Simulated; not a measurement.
# BrNC7H4, PBE: a self-consistent calculation at fixed positions

Program: an electronic-structure code (development build), plane waves with its own PAW datasets. The cell is disordered. It was generated, and needn't be a real material.

## Input

Lengths are in Å, energies in eV and positions fractional. Keys for the starting density, mixing and convergence are left out.

```yaml
crystal:
  lattice:
    - [5.687088, -0.265217, -0.265344]
    - [-0.011808, 5.04975, 0.412405]
    - [0.049578, -0.737213, 6.268873]
  atoms:
    - { symbol: Br, position: [0.442611, 0.684534, 0.441988] }
    - { symbol: "N", position: [0.360884, 0.118408, 0.168113] }
    - { symbol: C, position: [0.004649, 0.060558, 0.922774] }
    - { symbol: C, position: [0.606845, 0.261709, 0.865848] }
    - { symbol: C, position: [0.734919, 0.231633, 0.38177] }
    - { symbol: H, position: [0.67379, 0.672133, 0.793045] }
    - { symbol: H, position: [0.581723, 0.760118, 0.049461] }
    - { symbol: C, position: [0.222571, 0.634481, 0.959846] }
    - { symbol: C, position: [0.976176, 0.576623, 0.614433] }
    - { symbol: H, position: [0.850229, 0.565563, 0.006316] }
    - { symbol: H, position: [0.046625, 0.425761, 0.207665] }
    - { symbol: C, position: [0.957717, 0.829073, 0.2725] }
    - { symbol: C, position: [0.166649, 0.13704, 0.5565] }
kpoints:
  mp_grid: { grid: [3, 4, 3], shift: [0.0, 0.0, 0.0] }
magnetization:
  spin_polarized: false
scf:
  occupations: { method: fermi_dirac }
  lower_state_search: "off"
hamiltonian:
  pseudopotentials: { kind: paw }
  xc: pbe
basis:
  ecutwfc: 420
```

## Result

- Free energy: -4935.4973 eV per cell, -379.6536 eV per atom (its zero depends on the PAW datasets)
- Energy extrapolated to zero smearing: -4935.3454 eV per cell
- Valence electrons: 44
- k-points at the start of the run: 19
- Spin: not polarised

Electrons near each atom are the smooth valence density's integral over a sphere (radii in Å: Br 1.40, N 1.02, C 1.06, H 0.66). The spheres may overlap, only waves up to 11 Å⁻¹ are summed, and the values aren't ionic charges.

| Atom | Electrons |
|---|---|
| Br 1 | 5.76 |
| N 2 | 4.08 |
| C 3 | 2.86 |
| C 4 | 2.84 |
| C 5 | 2.84 |
| H 6 | 0.42 |
| H 7 | 0.40 |
| C 8 | 2.86 |
| C 9 | 2.88 |
| H 10 | 0.41 |
| H 11 | 0.40 |
| C 12 | 2.89 |
| C 13 | 2.84 |

Long-wave Fourier components of the smooth valence density, as its integral over the cell times exp(-iG·r), in electrons:

| h k l | d, Å | Re | Im |
|---|---|---|---|
| 0 0 1 | 6.304 | -1.11 | -3.50 |
| 1 0 0 | 5.688 | 1.37 | -3.25 |
| 0 1 0 | 5.056 | 1.11 | -0.08 |
| 1 0 -1 | 4.298 | 1.62 | -3.38 |
| 1 0 1 | 4.152 | -0.93 | 1.61 |
| 0 1 -1 | 4.018 | 1.38 | 1.59 |
| 1 -1 0 | 3.884 | -0.87 | -3.24 |
| 0 1 1 | 3.874 | 2.94 | -5.30 |
| 1 1 0 | 3.682 | 2.53 | -0.38 |
| 1 -1 1 | 3.314 | -1.11 | -2.66 |
| 1 -1 -1 | 3.300 | 1.09 | -2.23 |
| 1 1 -1 | 3.251 | -0.44 | 2.52 |
| 0 0 2 | 3.152 | 3.53 | 2.99 |
| 1 1 1 | 3.113 | 0.68 | 4.86 |

This state isn't known to be the ground state.
